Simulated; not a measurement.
# PtK2Br6, HSE06: a self-consistent calculation at fixed positions

Program: an electronic-structure code (development build), plane waves with its own PAW datasets. The cell is strained, with displaced atoms. It was generated, and needn't be a real material.

## Input

Lengths are in Å, energies in eV and positions fractional. Keys for the starting density, mixing and convergence are left out.

```yaml
crystal:
  lattice:
    - [-0.065437, 5.176523, 5.019939]
    - [4.884191, 0.035871, 4.91863]
    - [4.903454, 5.094477, 0.016608]
  atoms:
    - { symbol: Pt, position: [0.991484, 0.999064, 0.993543] }
    - { symbol: K, position: [0.240542, 0.212203, 0.26546] }
    - { symbol: K, position: [0.736514, 0.752734, 0.765049] }
    - { symbol: Br, position: [0.783389, 0.204417, 0.244969] }
    - { symbol: Br, position: [0.242749, 0.715338, 0.284802] }
    - { symbol: Br, position: [0.242577, 0.772921, 0.754688] }
    - { symbol: Br, position: [0.753246, 0.249097, 0.770012] }
    - { symbol: Br, position: [0.217307, 0.24142, 0.777288] }
    - { symbol: Br, position: [0.733796, 0.794725, 0.217284] }
kpoints:
  mp_grid: { grid: [2, 2, 2], shift: [0, 0, 0] }
magnetization:
  spin_polarized: false
scf:
  occupations: { method: fermi_dirac }
hamiltonian:
  pseudopotentials: { kind: paw }
  xc: hse06
basis:
  ecutwfc: 420
```

## Result

The hybrid ran on the mesh above. Its free energy and density were then corrected to a 3×3×3 mesh, by adding the change that a PBE run showed between the two meshes.

- Free energy: -32320.5866 eV per cell, -3591.1763 eV per atom (its zero depends on the PAW datasets)
- Valence electrons: 78
- k-points at the start of the run: 8
- Spin: not polarised

Electrons near each atom are the smooth valence density's integral over a sphere (radii in Å: Pt 1.40, K 1.40, Br 1.40). The spheres may overlap, only waves up to 11 Å⁻¹ are summed, and the values aren't ionic charges.

| Atom | Electrons |
|---|---|
| Pt 1 | 17.53 |
| K 2 | 7.81 |
| K 3 | 7.80 |
| Br 4 | 6.35 |
| Br 5 | 6.04 |
| Br 6 | 6.31 |
| Br 7 | 6.18 |
| Br 8 | 6.27 |
| Br 9 | 6.29 |

Long-wave Fourier components of the smooth valence density, as its integral over the cell times exp(-iG·r), in electrons:

| h k l | d, Å | Re | Im |
|---|---|---|---|
| 1 0 0 | 5.869 | 17.6 | 0.70 |
| 1 1 1 | 5.766 | 16.3 | 1.26 |
| 0 0 1 | 5.744 | 17.2 | 0.66 |
| 0 1 0 | 5.712 | 20.2 | 0.19 |
| 1 0 1 | 5.116 | 10.8 | 4.33 |
| 1 1 0 | 4.959 | 11.1 | -0.89 |
| 0 1 1 | 4.926 | 11.1 | -1.80 |
| 2 1 1 | 3.603 | 16.1 | 1.73 |
| 1 -1 0 | 3.564 | 16.3 | 3.90 |
| 1 1 2 | 3.533 | 16.0 | 3.85 |
| 1 0 -1 | 3.525 | 16.1 | 3.02 |
| 0 1 -1 | 3.520 | 16.5 | 1.23 |
| 1 2 1 | 3.466 | 15.7 | 3.86 |
| 2 0 1 | 3.098 | 12.0 | 1.29 |

This state isn't known to be the ground state.
